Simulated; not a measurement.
# Pt2F7, PBE: a self-consistent calculation at fixed positions

Program: an electronic-structure code (development build), plane waves with its own PAW datasets. The cell is a crystal's, with a point defect. It was generated, and needn't be a real material.

## Input

Lengths are in Å, energies in eV and positions fractional. Keys for the starting density, mixing and convergence are left out.

```yaml
crystal:
  lattice:
    - [0.041483, 4.596873, 2.717948]
    - [0.008104, -4.712673, 2.906163]
    - [5.008545, 0.07514, -2.77043]
  atoms:
    - { symbol: Pt, position: [0.953112, 0.990789, 0.980292] }
    - { symbol: Pt, position: [0.790047, 0.332638, 0.52267] }
    - { symbol: F, position: [0.264238, 0.972291, 0.279565] }
    - { symbol: F, position: [0.708736, 0.90804, 0.175857] }
    - { symbol: F, position: [0.727261, 0.548075, 0.796395] }
    - { symbol: F, position: [0.802698, 0.52252, 0.315646] }
    - { symbol: F, position: [0.162921, 0.41949, 0.692188] }
    - { symbol: F, position: [0.20414, 0.389136, 0.198405] }
    - { symbol: F, position: [0.27342, 0.076304, 0.861446] }
kpoints:
  mp_grid: { grid: [4, 4, 4], shift: [0.0, 0.5, 0.5] }
magnetization:
  spin_polarized: true
scf:
  occupations: { method: methfessel_paxton, width: 0.0682 }
hamiltonian:
  pseudopotentials: { kind: paw }
  xc: pbe
total_charge: 1
basis:
  ecutwfc: 420
```

## Result

- Free energy: -30695.7910 eV per cell, -3410.6434 eV per atom (its zero depends on the PAW datasets)
- Energy extrapolated to zero smearing: -30695.7900 eV per cell
- Valence electrons: 84
- k-points at the start of the run: 32
- Spin: collinear
- Total spin moment of the cell: about 1.7 μB

Electrons near each atom are the smooth valence density's integral over a sphere (radii in Å: Pt 1.40, F 0.96). The spheres may overlap, only waves up to 11 Å⁻¹ are summed, and the values aren't ionic charges. The spin moments are the program's own, from other spheres that don't overlap.

| Atom | Electrons | Spin moment, μB |
|---|---|---|
| Pt 1 | 17.44 | 0.55 |
| Pt 2 | 17.44 | 0.03 |
| F 3 | 6.53 | 0.26 |
| F 4 | 6.64 | 0.10 |
| F 5 | 6.72 | 0.02 |
| F 6 | 6.68 | 0.03 |
| F 7 | 6.70 | 0.02 |
| F 8 | 6.70 | 0.08 |
| F 9 | 6.62 | 0.17 |

Long-wave Fourier components of the smooth valence density, as its integral over the cell times exp(-iG·r), in electrons:

| h k l | d, Å | Re | Im |
|---|---|---|---|
| 0 0 1 | 5.033 | 4.93 | -3.25 |
| 1 -1 0 | 4.652 | 6.26 | -6.29 |
| 0 1 0 | 4.425 | 1.46 | -13.6 |
| 0 1 -1 | 4.386 | 20.1 | 18.1 |
| 1 0 0 | 4.308 | 19.3 | 11.1 |
| 1 0 -1 | 4.248 | 6.04 | -11.6 |
| 1 -1 1 | 3.429 | 29.8 | 8.34 |
| 1 -1 -1 | 3.403 | 23.4 | 4.10 |
| 1 1 -1 | 2.810 | -3.32 | 6.39 |
| 0 1 1 | 2.783 | 24.2 | 3.19 |
| 1 0 1 | 2.760 | 5.08 | -5.67 |
| 0 1 -2 | 2.754 | 14.0 | -12.7 |
| 1 0 -2 | 2.712 | 8.37 | 14.0 |
| 1 -2 0 | 2.666 | 11.5 | -7.85 |

This state isn't known to be the ground state.
